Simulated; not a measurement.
# Cu4H4, a composed functional: a self-consistent calculation at fixed positions

Program: an electronic-structure code (development build), plane waves with its own PAW datasets. The cell is strained, with displaced atoms. It was generated, and needn't be a real material.

## Input

Lengths are in Å, energies in eV and positions fractional. Keys for the starting density, mixing and convergence are left out.

```yaml
crystal:
  lattice:
    - [4.283404, 2.476291, 0.001811]
    - [-1.427396, 2.475588, 0.003925]
    - [1.426318, 2.482195, 4.565877]
  atoms:
    - { symbol: Cu, position: [0.1632, 0.456522, 0.011384] }
    - { symbol: Cu, position: [0.651007, 0.005435, 0.000526] }
    - { symbol: Cu, position: [0.090662, 0.737519, 0.499898] }
    - { symbol: Cu, position: [0.559036, 0.22462, 0.52764] }
    - { symbol: H, position: [0.481276, 0.809635, 0.386409] }
    - { symbol: H, position: [0.963978, 0.271679, 0.396835] }
    - { symbol: H, position: [0.410168, 0.065204, 0.876411] }
    - { symbol: H, position: [0.903605, 0.575893, 0.872948] }
kpoints:
  mp_grid: { grid: [4, 7, 4], shift: [0.0, 0.5, 0.5] }
magnetization:
  spin_polarized: false
scf:
  occupations: { method: fermi_dirac, width: 0.0247 }
  lower_state_search: "off"
hamiltonian:
  pseudopotentials: { kind: paw }
  xc: { exchange: b88, correlation: pbe }
basis:
  ecutwfc: 420
```

## Result

- Free energy: -26597.9597 eV per cell, -3324.7450 eV per atom (its zero depends on the PAW datasets)
- Energy extrapolated to zero smearing: -26597.9597 eV per cell
- Valence electrons: 80
- k-points at the start of the run: 56
- Spin: not polarised

Electrons near each atom are the smooth valence density's integral over a sphere (radii in Å: Cu 1.40, H 0.66). The spheres may overlap, only waves up to 11 Å⁻¹ are summed, and the values aren't ionic charges.

| Atom | Electrons |
|---|---|
| Cu 1 | 18.66 |
| Cu 2 | 18.69 |
| Cu 3 | 18.71 |
| Cu 4 | 18.77 |
| H 5 | 0.73 |
| H 6 | 0.72 |
| H 7 | 0.77 |
| H 8 | 0.72 |

Long-wave Fourier components of the smooth valence density, as the integral over the cell of the density times exp(-iG·r), in electrons:

| h k l | d, Å | Re | Im |
|---|---|---|---|
| 0 0 1 | 4.563 | 0.09 | 1.77 |
| 1 0 1 | 4.351 | -1.86 | -0.92 |
| 1 0 0 | 4.348 | -2.59 | -3.52 |
| 0 1 1 | 2.729 | 1.46 | -3.30 |
| 0 1 0 | 2.725 | 1.80 | -4.11 |
| 1 0 2 | 2.592 | -1.33 | 0.19 |
| 1 0 -1 | 2.591 | 1.74 | 4.52 |
| 1 1 1 | 2.476 | -28.7 | -3.16 |
| 2 0 1 | 2.474 | -25.7 | -1.19 |
| 1 -1 0 | 2.473 | -27.2 | 1.31 |
| 0 0 2 | 2.281 | 49.4 | -4.07 |
| 1 1 2 | 2.179 | -1.04 | 39.3 |
| 1 -1 -1 | 2.176 | -1.17 | 40.8 |
| 2 0 2 | 2.175 | -1.37 | -41.7 |

This state isn't known to be the ground state.
